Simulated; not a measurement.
# TbRe3, r2SCAN: a self-consistent calculation at fixed positions

Program: an electronic-structure code (development build), plane waves with its own PAW datasets. The cell is a known structure type with other elements put in, at an estimated volume. It was generated, and needn't be a real material.

## Input

Lengths are in Å, energies in eV and positions fractional. Keys for the starting density, mixing and convergence are left out.

```yaml
crystal:
  lattice:
    - [4.048432, 0.0, 0.0]
    - [0.0, 4.048432, 0.0]
    - [0.0, 0.0, 4.048432]
  atoms:
    - { symbol: Tb, position: [0.0, 0.0, 0.0] }
    - { symbol: Re, position: [0.0, 0.5, 0.5] }
    - { symbol: Re, position: [0.5, 0.0, 0.5] }
    - { symbol: Re, position: [0.5, 0.5, 0.0] }
kpoints:
  mp_grid: { grid: [5, 5, 5], shift: [0.5, 0.5, 0.5] }
magnetization:
  spin_polarized: false
scf:
  occupations: { method: fermi_dirac }
  lower_state_search: standard
hamiltonian:
  pseudopotentials: { kind: paw }
  xc: r2scan
basis:
  ecutwfc: 500
```

## Result

- Free energy: -42590.7811 eV per cell, -10647.6953 eV per atom (its zero depends on the PAW datasets)
- Energy extrapolated to zero smearing: -42590.6705 eV per cell
- Valence electrons: 64
- k-points at the start of the run: 63 (the crystal's symmetry wasn't imposed)
- Spin: not polarised

Electrons near each atom are the smooth valence density's integral over a sphere (radii in Å: Tb 1.40, Re 1.40). The spheres may overlap, only waves up to 11 Å⁻¹ are summed, and the values aren't ionic charges.

| Atom | Electrons |
|---|---|
| Tb 1 | 17.43 |
| Re 2 | 13.73 |
| Re 3 | 13.73 |
| Re 4 | 13.73 |

Long-wave Fourier components of the smooth valence density, as its integral over the cell times exp(-iG·r), in electrons:

| h k l | d, Å | Re | Im |
|---|---|---|---|
| 0 0 1 | 4.048 | 3.53 | 0.00 |
| 0 1 0 | 4.048 | 3.53 | 0.00 |
| 1 0 0 | 4.048 | 3.53 | 0.00 |
| 0 1 1 | 2.863 | 3.34 | 0.00 |
| 0 1 -1 | 2.863 | 3.34 | 0.00 |
| 1 0 1 | 2.863 | 3.34 | 0.00 |
| 1 0 -1 | 2.863 | 3.34 | 0.00 |
| 1 1 0 | 2.863 | 3.34 | 0.00 |
| 1 -1 0 | 2.863 | 3.34 | 0.00 |
| 1 1 1 | 2.337 | 26.9 | 0.00 |
| 1 1 -1 | 2.337 | 26.9 | 0.00 |
| 1 -1 1 | 2.337 | 26.9 | 0.00 |
| 1 -1 -1 | 2.337 | 26.9 | 0.00 |
| 0 0 2 | 2.024 | 21.5 | 0.00 |

This state isn't known to be the ground state.
